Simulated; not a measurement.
# As4Ru2, RPBE: a self-consistent calculation at fixed positions

Program: an electronic-structure code (development build), plane waves with its own PAW datasets. The cell is a crystal's, with a point defect. It was generated, and needn't be a real material.

## Input

Lengths are in Å, energies in eV and positions fractional. Keys for the starting density, mixing and convergence are left out.

```yaml
crystal:
  lattice:
    - [5.396576, -0.004116, -0.01408]
    - [-0.004689, 6.143877, 0.035068]
    - [-0.007701, 0.016835, 2.936072]
  atoms:
    - { symbol: As, position: [0.951039, 0.973679, 0.999179] }
    - { symbol: Ru, position: [0.49157, 0.523323, 0.493201] }
    - { symbol: As, position: [0.137456, 0.355912, 0.968925] }
    - { symbol: As, position: [0.840922, 0.650789, 0.997649] }
    - { symbol: Ru, position: [0.68077, 0.181364, 0.389399] }
    - { symbol: As, position: [0.311425, 0.82125, 0.420026] }
kpoints:
  mp_grid: { grid: [4, 3, 6], shift: [0.5, 0.5, 0.0] }
magnetization:
  spin_polarized: false
scf:
  occupations: { method: gaussian, width: 0.2947 }
  lower_state_search: "off"
hamiltonian:
  pseudopotentials: { kind: paw }
  xc: rpbe
basis:
  ecutwfc: 420
```

## Result

- Free energy: -31214.6015 eV per cell, -5202.4336 eV per atom (its zero depends on the PAW datasets)
- Energy extrapolated to zero smearing: -31214.4871 eV per cell
- Valence electrons: 92
- k-points at the start of the run: 36
- Spin: not polarised

Electrons near each atom are the smooth valence density's integral over a sphere (radii in Å: As 1.40, Ru 1.40). The spheres may overlap, only waves up to 11 Å⁻¹ are summed, and the values aren't ionic charges.

| Atom | Electrons |
|---|---|
| As 1 | 14.90 |
| Ru 2 | 15.79 |
| As 3 | 14.13 |
| As 4 | 14.66 |
| Ru 5 | 15.30 |
| As 6 | 14.55 |

Long-wave Fourier components of the smooth valence density, as its integral over the cell times exp(-iG·r), in electrons:

| h k l | d, Å | Re | Im |
|---|---|---|---|
| 0 1 0 | 6.144 | -5.06 | 3.89 |
| 1 0 0 | 5.396 | 3.68 | 4.54 |
| 1 -1 0 | 4.057 | 6.27 | 3.94 |
| 1 1 0 | 4.051 | 14.6 | 3.55 |
| 0 2 0 | 3.072 | 0.68 | 0.96 |
| 0 0 1 | 2.936 | 3.99 | -9.14 |
| 2 0 0 | 2.698 | -1.35 | 5.49 |
| 1 -2 0 | 2.671 | -24.1 | -4.91 |
| 1 2 0 | 2.668 | 27.3 | 8.19 |
| 0 1 1 | 2.661 | 0.75 | -5.68 |
| 0 1 -1 | 2.637 | 0.02 | 4.24 |
| 1 0 -1 | 2.585 | 31.2 | 0.14 |
| 1 0 1 | 2.573 | 35.0 | 11.0 |
| 2 -1 0 | 2.472 | 22.4 | 5.40 |

This state isn't known to be the ground state.
